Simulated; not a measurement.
# Te4Zr4, PBE: a self-consistent calculation at fixed positions

Program: an electronic-structure code (development build), plane waves with its own PAW datasets. The cell is strained, with displaced atoms. It was generated, and needn't be a real material.

## Input

Lengths are in Å, energies in eV and positions fractional. Keys for the starting density, mixing and convergence are left out.

```yaml
crystal:
  lattice:
    - [7.398607, 0.049146, -0.083494]
    - [0.025082, 3.920489, -0.021407]
    - [-0.078432, -0.039402, 6.95879]
  atoms:
    - { symbol: Te, position: [0.67885, 0.293036, 0.414751] }
    - { symbol: Te, position: [0.836948, 0.679305, 0.930427] }
    - { symbol: Te, position: [0.192591, 0.185912, 0.087709] }
    - { symbol: Te, position: [0.250039, 0.757844, 0.560767] }
    - { symbol: Zr, position: [0.046819, 0.271593, 0.7032] }
    - { symbol: Zr, position: [0.470498, 0.732604, 0.184999] }
    - { symbol: Zr, position: [0.567015, 0.239192, 0.811988] }
    - { symbol: Zr, position: [0.9751, 0.785119, 0.332906] }
kpoints:
  mp_grid: { grid: [3, 5, 3], shift: [0.0, 0.5, 0.0] }
magnetization:
  spin_polarized: false
scf:
  occupations: { method: fermi_dirac }
  lower_state_search: "off"
hamiltonian:
  pseudopotentials: { kind: paw }
  xc: pbe
basis:
  ecutwfc: 420
```

## Result

- Free energy: -44659.0109 eV per cell, -5582.3764 eV per atom (its zero depends on the PAW datasets)
- Energy extrapolated to zero smearing: -44658.9114 eV per cell
- Valence electrons: 112
- k-points at the start of the run: 23
- Spin: not polarised

Electrons near each atom are the smooth valence density's integral over a sphere (radii in Å: Te 1.40, Zr 1.40). The spheres may overlap, only waves up to 11 Å⁻¹ are summed, and the values aren't ionic charges.

| Atom | Electrons |
|---|---|
| Te 1 | 14.27 |
| Te 2 | 14.31 |
| Te 3 | 14.29 |
| Te 4 | 14.45 |
| Zr 5 | 10.24 |
| Zr 6 | 10.02 |
| Zr 7 | 9.94 |
| Zr 8 | 10.16 |

Long-wave Fourier components of the smooth valence density, as the integral over the cell of the density times exp(-iG·r), in electrons:

| h k l | d, Å | Re | Im |
|---|---|---|---|
| 1 0 0 | 7.397 | 6.91 | -1.67 |
| 0 0 1 | 6.957 | -0.54 | -2.38 |
| 1 0 -1 | 5.125 | 2.47 | -1.92 |
| 1 0 1 | 5.012 | -0.42 | 6.90 |
| 0 1 0 | 3.920 | -2.63 | 0.08 |
| 2 0 0 | 3.698 | -6.59 | -10.8 |
| 1 1 0 | 3.482 | 4.82 | -4.49 |
| 0 0 2 | 3.479 | 5.61 | 2.60 |
| 1 -1 0 | 3.445 | -2.28 | -15.5 |
| 0 1 -1 | 3.431 | -5.84 | 1.64 |
| 0 1 1 | 3.399 | 7.17 | -5.40 |
| 2 0 -1 | 3.296 | 2.96 | 8.82 |
| 2 0 1 | 3.236 | 4.02 | 8.02 |
| 1 0 -2 | 3.175 | 36.7 | -1.23 |

This state isn't known to be the ground state.
